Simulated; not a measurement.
# Pt8Bi8, PBE: a self-consistent calculation at fixed positions

Program: an electronic-structure code (development build), plane waves with its own PAW datasets. The cell is a known structure type with other elements put in, then strained and with its atoms displaced. It was generated, and needn't be a real material.

## Input

Lengths are in Å, energies in eV and positions fractional. Keys for the starting density, mixing and convergence are left out.

```yaml
crystal:
  lattice:
    - [4.444588, 3.536203, 0.061845]
    - [4.452182, -3.545383, 0.192554]
    - [-0.31152, 0.193478, -10.769325]
  atoms:
    - { symbol: Pt, position: [0.084277, 0.921702, 0.733939] }
    - { symbol: Pt, position: [0.900851, 0.125488, 0.219622] }
    - { symbol: Pt, position: [0.644508, 0.354899, 0.715877] }
    - { symbol: Pt, position: [0.338473, 0.644488, 0.234223] }
    - { symbol: Pt, position: [0.395414, 0.136586, 0.560534] }
    - { symbol: Pt, position: [0.589302, 0.853019, 0.040953] }
    - { symbol: Pt, position: [0.853831, 0.585467, 0.543766] }
    - { symbol: Pt, position: [0.14787, 0.397352, 0.052548] }
    - { symbol: Bi, position: [0.097454, 0.905214, 0.00271] }
    - { symbol: Bi, position: [0.908868, 0.077354, 0.50297] }
    - { symbol: Bi, position: [0.637651, 0.358919, 0.994714] }
    - { symbol: Bi, position: [0.366998, 0.633564, 0.499132] }
    - { symbol: Bi, position: [0.37479, 0.173854, 0.273354] }
    - { symbol: Bi, position: [0.584764, 0.81764, 0.771065] }
    - { symbol: Bi, position: [0.823885, 0.625818, 0.284432] }
    - { symbol: Bi, position: [0.163692, 0.382197, 0.776712] }
kpoints:
  mp_grid: { grid: [3, 3, 2], shift: [0.5, 0.5, 0.5] }
magnetization:
  spin_polarized: false
scf:
  occupations: { method: fermi_dirac }
  lower_state_search: "off"
hamiltonian:
  pseudopotentials: { kind: paw }
  xc: pbe
basis:
  ecutwfc: 420
```

## Result

- Free energy: -199357.4057 eV per cell, -12459.8379 eV per atom (its zero depends on the PAW datasets)
- Energy extrapolated to zero smearing: -199357.2459 eV per cell
- Valence electrons: 264
- k-points at the start of the run: 9
- Spin: not polarised

Electrons near each atom are the smooth valence density's integral over a sphere (radii in Å: Pt 1.40, Bi 1.40). The spheres may overlap, only waves up to 11 Å⁻¹ are summed, and the values aren't ionic charges.

| Atom | Electrons |
|---|---|
| Pt 1 | 17.02 |
| Pt 2 | 17.01 |
| Pt 3 | 17.15 |
| Pt 4 | 17.05 |
| Pt 5 | 17.05 |
| Pt 6 | 16.98 |
| Pt 7 | 17.04 |
| Pt 8 | 17.03 |
| Bi 9 | 12.90 |
| Bi 10 | 12.88 |
| Bi 11 | 12.84 |
| Bi 12 | 12.88 |
| Bi 13 | 12.86 |
| Bi 14 | 12.90 |
| Bi 15 | 12.85 |
| Bi 16 | 12.87 |

Long-wave Fourier components of the smooth valence density, as its integral over the cell times exp(-iG·r), in electrons:

| h k l | d, Å | Re | Im |
|---|---|---|---|
| 0 0 1 | 10.751 | -0.93 | 1.59 |
| 0 1 0 | 5.538 | -2.57 | -2.94 |
| 1 0 0 | 5.535 | -1.66 | -3.18 |
| 0 0 2 | 5.375 | -5.87 | -37.8 |
| 0 1 -1 | 5.057 | -1.38 | -2.24 |
| 1 0 -1 | 4.936 | 4.76 | -2.37 |
| 1 0 1 | 4.906 | -3.92 | -8.27 |
| 0 1 1 | 4.799 | 5.99 | 4.74 |
| 1 1 0 | 4.443 | 5.89 | -7.13 |
| 1 1 -1 | 4.192 | -2.72 | -0.57 |
| 1 1 1 | 4.025 | 3.22 | 0.94 |
| 0 1 -2 | 3.987 | 7.29 | 5.99 |
| 1 0 -2 | 3.870 | -1.61 | 3.07 |
| 1 0 2 | 3.842 | -1.78 | 3.81 |

This state isn't known to be the ground state.
